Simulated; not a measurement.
# Cu2La2Se2O2, PBE0: a self-consistent calculation at fixed positions

Program: an electronic-structure code (development build), plane waves with its own PAW datasets. The cell is strained, with displaced atoms. It was generated, and needn't be a real material.

## Input

Lengths are in Å, energies in eV and positions fractional. Keys for the starting density, mixing and convergence are left out.

```yaml
crystal:
  lattice:
    - [4.160238, 0.047496, -0.037493]
    - [0.047496, 4.105412, -0.00258]
    - [-0.081101, -0.00558, 8.969855]
  atoms:
    - { symbol: Cu, position: [0.315437, 0.706932, 0.505177] }
    - { symbol: Cu, position: [0.774655, 0.212773, 0.504791] }
    - { symbol: La, position: [0.238747, 0.234971, 0.122616] }
    - { symbol: La, position: [0.742885, 0.799905, 0.887628] }
    - { symbol: Se, position: [0.228391, 0.208409, 0.679441] }
    - { symbol: Se, position: [0.761449, 0.697926, 0.358899] }
    - { symbol: O, position: [0.222052, 0.73333, 0.974295] }
    - { symbol: O, position: [0.752898, 0.263174, 0.02476] }
kpoints:
  mp_grid: { grid: [3, 3, 1], shift: [0, 0, 0] }
magnetization:
  spin_polarized: false
scf:
  occupations: { method: fermi_dirac }
hamiltonian:
  pseudopotentials: { kind: paw }
  xc: pbe0
basis:
  ecutwfc: 420
```

## Result

The hybrid ran on the mesh above. Its free energy and density were then corrected to a 4×5×2 mesh, by adding the change that a PBE run showed between the two meshes.

- Free energy: -37841.9577 eV per cell, -4730.2447 eV per atom (its zero depends on the PAW datasets)
- Valence electrons: 104
- k-points at the start of the run: 5
- Spin: not polarised

Electrons near each atom are the smooth valence density's integral over a sphere (radii in Å: Cu 1.40, La 1.40, Se 1.40, O 0.95). The spheres may overlap, only waves up to 11 Å⁻¹ are summed, and the values aren't ionic charges.

| Atom | Electrons |
|---|---|
| Cu 1 | 18.57 |
| Cu 2 | 18.58 |
| La 3 | 8.25 |
| La 4 | 8.37 |
| Se 5 | 15.13 |
| Se 6 | 15.22 |
| O 7 | 5.81 |
| O 8 | 5.82 |

Long-wave Fourier components of the smooth valence density, as its integral over the cell times exp(-iG·r), in electrons:

| h k l | d, Å | Re | Im |
|---|---|---|---|
| 0 0 1 | 8.969 | -27.2 | 2.74 |
| 0 0 2 | 4.484 | 33.8 | 0.67 |
| 1 0 0 | 4.159 | -0.15 | 1.36 |
| 0 1 0 | 4.105 | 0.08 | -0.67 |
| 1 0 -1 | 3.799 | -11.3 | -3.75 |
| 1 0 1 | 3.747 | 18.7 | -2.93 |
| 0 1 -1 | 3.734 | -8.68 | -8.77 |
| 0 1 1 | 3.731 | 13.5 | 4.65 |
| 1 0 -2 | 3.077 | 20.9 | 6.78 |
| 0 1 -2 | 3.029 | 26.9 | 9.68 |
| 0 1 2 | 3.026 | -31.3 | 0.19 |
| 1 0 2 | 3.022 | -28.1 | 5.94 |
| 0 0 3 | 2.990 | -5.50 | -4.39 |
| 1 1 0 | 2.955 | 9.78 | -6.63 |

This state isn't known to be the ground state.
